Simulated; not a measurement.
# O2B2S2, r2SCAN: a self-consistent calculation at fixed positions

Program: an electronic-structure code (development build), plane waves with its own PAW datasets. The cell is a known structure type with other elements put in, at an estimated volume. It was generated, and needn't be a real material.

## Input

Lengths are in Å, energies in eV and positions fractional. Keys for the starting density, mixing and convergence are left out.

```yaml
crystal:
  lattice:
    - [3.296607, 0.0, 0.0]
    - [0.0, 3.296607, 0.0]
    - [0.0, 0.0, 5.734804]
  atoms:
    - { symbol: O, position: [0.0, 0.5, 0.2] }
    - { symbol: O, position: [0.5, 0.0, 0.8] }
    - { symbol: B, position: [0.0, 0.0, 0.0] }
    - { symbol: B, position: [0.5, 0.5, 0.0] }
    - { symbol: S, position: [0.0, 0.5, 0.638] }
    - { symbol: S, position: [0.5, 0.0, 0.362] }
kpoints:
  mp_grid: { grid: [6, 6, 3], shift: [0.5, 0.5, 0.5] }
magnetization:
  spin_polarized: false
scf:
  occupations: { method: fermi_dirac }
  lower_state_search: "off"
hamiltonian:
  pseudopotentials: { kind: paw }
  xc: r2scan
basis:
  ecutwfc: 500
```

## Result

- Free energy: -3246.8300 eV per cell, -541.1383 eV per atom (its zero depends on the PAW datasets)
- Energy extrapolated to zero smearing: -3246.7739 eV per cell
- Valence electrons: 30
- k-points at the start of the run: 12
- Spin: not polarised

Electrons near each atom are the smooth valence density's integral over a sphere (radii in Å: O 0.95, B 1.15, S 1.32). The spheres may overlap, only waves up to 11 Å⁻¹ are summed, and the values aren't ionic charges.

| Atom | Electrons |
|---|---|
| O 1 | 5.47 |
| O 2 | 5.47 |
| B 3 | 2.25 |
| B 4 | 2.25 |
| S 5 | 5.06 |
| S 6 | 5.06 |

Long-wave Fourier components of the smooth valence density, as its integral over the cell times exp(-iG·r), in electrons:

| h k l | d, Å | Re | Im |
|---|---|---|---|
| 0 0 1 | 5.735 | 1.71 | 0.00 |
| 0 0 2 | 2.867 | -5.44 | 0.00 |
| 0 1 1 | 2.858 | 0.00 | 4.37 |
| 0 1 -1 | 2.858 | 0.00 | -4.37 |
| 1 0 1 | 2.858 | 0.00 | -4.37 |
| 1 0 -1 | 2.858 | 0.00 | 4.37 |
| 1 1 0 | 2.331 | -8.76 | 0.00 |
| 1 -1 0 | 2.331 | -8.76 | 0.00 |
| 0 1 2 | 2.163 | 0.00 | 5.95 |
| 0 1 -2 | 2.163 | 0.00 | -5.95 |
| 1 0 2 | 2.163 | 0.00 | -5.95 |
| 1 0 -2 | 2.163 | 0.00 | 5.95 |
| 1 1 1 | 2.159 | 0.25 | 0.00 |
| 1 1 -1 | 2.159 | 0.25 | 0.00 |

This state isn't known to be the ground state.
